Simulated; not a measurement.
# Os2P4, a composed functional: a self-consistent calculation at fixed positions

Program: an electronic-structure code (development build), plane waves with its own PAW datasets. The cell is a known structure type with other elements put in, then strained and with its atoms displaced. It was generated, and needn't be a real material.

## Input

Lengths are in Å, energies in eV and positions fractional. Keys for the starting density, mixing and convergence are left out.

```yaml
crystal:
  lattice:
    - [5.585839, 0.082597, 0.0764]
    - [0.093141, 5.962156, -0.134943]
    - [0.041228, -0.064577, 2.731109]
  atoms:
    - { symbol: Os, position: [0.033642, 0.054627, 0.99159] }
    - { symbol: Os, position: [0.534473, 0.522068, 0.504579] }
    - { symbol: P, position: [0.224224, 0.338165, 0.100352] }
    - { symbol: P, position: [0.825312, 0.683785, 0.077414] }
    - { symbol: P, position: [0.68838, 0.146988, 0.406988] }
    - { symbol: P, position: [0.337426, 0.887692, 0.5426] }
kpoints:
  mp_grid: { grid: [3, 3, 7], shift: [0.5, 0.5, 0.0] }
magnetization:
  spin_polarized: false
scf:
  occupations: { method: cold, width: 0.0471 }
  lower_state_search: "off"
hamiltonian:
  pseudopotentials: { kind: paw }
  xc: { exchange: { b88: 0.9, rpbe: 0.1 }, correlation: lyp }
basis:
  ecutwfc: 420
```

## Result

- Free energy: -25851.1453 eV per cell, -4308.5242 eV per atom (its zero depends on the PAW datasets)
- Energy extrapolated to zero smearing: -25851.1456 eV per cell
- Valence electrons: 52
- k-points at the start of the run: 32
- Spin: not polarised

Electrons near each atom are the smooth valence density's integral over a sphere (radii in Å: Os 1.40, P 1.39). The spheres may overlap, only waves up to 11 Å⁻¹ are summed, and the values aren't ionic charges.

| Atom | Electrons |
|---|---|
| Os 1 | 15.68 |
| Os 2 | 15.35 |
| P 3 | 5.30 |
| P 4 | 4.84 |
| P 5 | 4.94 |
| P 6 | 4.92 |

Long-wave Fourier components of the smooth valence density, as the integral over the cell of the density times exp(-iG·r), in electrons:

| h k l | d, Å | Re | Im |
|---|---|---|---|
| 0 1 0 | 5.955 | 0.89 | -3.04 |
| 1 0 0 | 5.582 | -0.98 | 0.00 |
| 1 1 0 | 4.138 | 17.3 | -9.43 |
| 1 -1 0 | 4.010 | 21.3 | 0.12 |
| 0 2 0 | 2.978 | 13.5 | -7.95 |
| 2 0 0 | 2.791 | 11.3 | -6.08 |
| 0 0 1 | 2.728 | -0.11 | -1.29 |
| 1 2 0 | 2.662 | 1.66 | -3.65 |
| 1 -2 0 | 2.594 | -5.05 | 2.87 |
| 2 1 0 | 2.558 | -3.49 | -0.45 |
| 0 1 -1 | 2.526 | 12.8 | -3.96 |
| 2 -1 0 | 2.497 | 2.56 | 1.01 |
| 1 0 1 | 2.480 | 16.6 | -3.20 |
| 0 1 1 | 2.437 | 11.1 | -2.67 |

This state isn't known to be the ground state.
